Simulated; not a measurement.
# Na3Ga, a composed functional: a self-consistent calculation at fixed positions

Program: an electronic-structure code (development build), plane waves with its own PAW datasets. The cell is a known structure type with other elements put in, then strained and with its atoms displaced. It was generated, and needn't be a real material.

## Input

Lengths are in Å, energies in eV and positions fractional. Keys for the starting density, mixing and convergence are left out.

```yaml
crystal:
  lattice:
    - [4.229617, 0.07738, 0.065928]
    - [0.07738, 4.378821, -0.002385]
    - [0.065928, -0.002385, 4.425393]
  atoms:
    - { symbol: Na, position: [0.017425, 0.504731, 0.490434] }
    - { symbol: Na, position: [0.5113, 0.990137, 0.476978] }
    - { symbol: Na, position: [0.533165, 0.457228, 0.994165] }
    - { symbol: Ga, position: [0.983293, 0.022098, 0.004851] }
kpoints:
  mp_grid: { grid: [4, 4, 4], shift: [0.0, 0.5, 0.0] }
magnetization:
  spin_polarized: false
scf:
  occupations: { method: gaussian, width: 0.1215 }
  lower_state_search: "off"
hamiltonian:
  pseudopotentials: { kind: paw }
  xc: { exchange: r2scan, correlation: pbesol }
basis:
  ecutwfc: 500
```

## Result

- Free energy: -8265.6703 eV per cell, -2066.4176 eV per atom (its zero depends on the PAW datasets)
- Energy extrapolated to zero smearing: -8265.6633 eV per cell
- Valence electrons: 40
- k-points at the start of the run: 32
- Spin: not polarised

Electrons near each atom are the smooth valence density's integral over a sphere (radii in Å: Na 1.40, Ga 1.40). The spheres may overlap, only waves up to 11 Å⁻¹ are summed, and the values aren't ionic charges.

| Atom | Electrons |
|---|---|
| Na 1 | 8.40 |
| Na 2 | 8.42 |
| Na 3 | 8.44 |
| Ga 4 | 11.92 |

Long-wave Fourier components of the smooth valence density, as its integral over the cell times exp(-iG·r), in electrons:

| h k l | d, Å | Re | Im |
|---|---|---|---|
| 0 0 1 | 4.424 | 3.44 | -1.60 |
| 0 1 0 | 4.377 | 3.59 | -2.84 |
| 1 0 0 | 4.226 | 3.36 | 2.39 |
| 0 1 -1 | 3.114 | 2.58 | -2.59 |
| 0 1 1 | 3.108 | 2.77 | -4.75 |
| 1 0 1 | 3.103 | 2.48 | 2.65 |
| 1 1 0 | 3.096 | 2.51 | 1.08 |
| 1 0 -1 | 3.010 | 2.37 | 2.55 |
| 1 -1 0 | 2.987 | 1.41 | 0.60 |
| 1 1 1 | 2.562 | 26.6 | 0.41 |
| 1 1 -1 | 2.512 | 26.3 | -2.03 |
| 1 -1 1 | 2.502 | 25.6 | -0.92 |
| 1 -1 -1 | 2.450 | 24.7 | -3.28 |
| 0 0 2 | 2.212 | 24.3 | 2.27 |

This state isn't known to be the ground state.
